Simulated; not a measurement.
# Ru2Ga4, a composed functional: a self-consistent calculation at fixed positions

Program: an electronic-structure code (development build), plane waves with its own PAW datasets. The cell is a known structure type with other elements put in, then strained and with its atoms displaced. It was generated, and needn't be a real material.

## Input

Lengths are in Å, energies in eV and positions fractional. Keys for the starting density, mixing and convergence are left out.

```yaml
crystal:
  lattice:
    - [0.022989, 4.829196, -0.011576]
    - [-0.052332, -2.425279, 4.449986]
    - [4.214176, 2.434585, -0.044268]
  atoms:
    - { symbol: Ru, position: [0.060734, 0.071404, 0.046248] }
    - { symbol: Ru, position: [0.323087, 0.534625, 0.463383] }
    - { symbol: Ga, position: [0.655915, 0.017602, 0.707579] }
    - { symbol: Ga, position: [0.287125, 0.005942, 0.297835] }
    - { symbol: Ga, position: [0.615333, 0.507771, 0.859006] }
    - { symbol: Ga, position: [0.99087, 0.590644, 0.153566] }
kpoints:
  mp_grid: { grid: [3, 2, 3], shift: [0, 0, 0] }
magnetization:
  spin_polarized: false
scf:
  occupations: { method: fermi_dirac }
hamiltonian:
  pseudopotentials: { kind: paw }
  xc: { preset: r2scan0, exx: 0.105 }
basis:
  ecutwfc: 500
```

## Result

The hybrid ran on the mesh above. Its free energy and density were then corrected to a 5×4×4 mesh, by adding the change that an r2SCAN run showed between the two meshes.

- Free energy: -26938.3867 eV per cell, -4489.7311 eV per atom (its zero depends on the PAW datasets)
- Valence electrons: 84
- k-points at the start of the run: 10
- Spin: not polarised

Electrons near each atom are the smooth valence density's integral over a sphere (radii in Å: Ru 1.40, Ga 1.40). The spheres may overlap, only waves up to 11 Å⁻¹ are summed, and the values aren't ionic charges.

| Atom | Electrons |
|---|---|
| Ru 1 | 15.44 |
| Ru 2 | 15.13 |
| Ga 3 | 12.29 |
| Ga 4 | 12.88 |
| Ga 5 | 12.35 |
| Ga 6 | 12.55 |

Long-wave Fourier components of the smooth valence density, as the integral over the cell of the density times exp(-iG·r), in electrons:

| h k l | d, Å | Re | Im |
|---|---|---|---|
| 0 1 0 | 4.444 | 0.67 | 1.96 |
| 0 0 1 | 4.202 | 6.58 | -6.79 |
| 1 -1 1 | 3.820 | -3.14 | -12.3 |
| 1 0 0 | 3.783 | 0.12 | -8.86 |
| 1 0 1 | 3.781 | -7.46 | -8.16 |
| 1 -1 0 | 3.768 | 5.49 | -2.56 |
| 0 1 -1 | 3.081 | -1.01 | -1.67 |
| 0 1 1 | 3.026 | 6.15 | -3.73 |
| 1 -2 1 | 2.437 | -4.96 | 5.49 |
| 1 1 0 | 2.421 | 2.94 | -2.01 |
| 2 -1 1 | 2.414 | -1.89 | 11.0 |
| 1 -2 0 | 2.409 | -4.14 | 5.84 |
| 1 1 1 | 2.407 | -5.34 | -6.07 |
| 1 -1 2 | 2.358 | 19.3 | 20.9 |

This state isn't known to be the ground state.
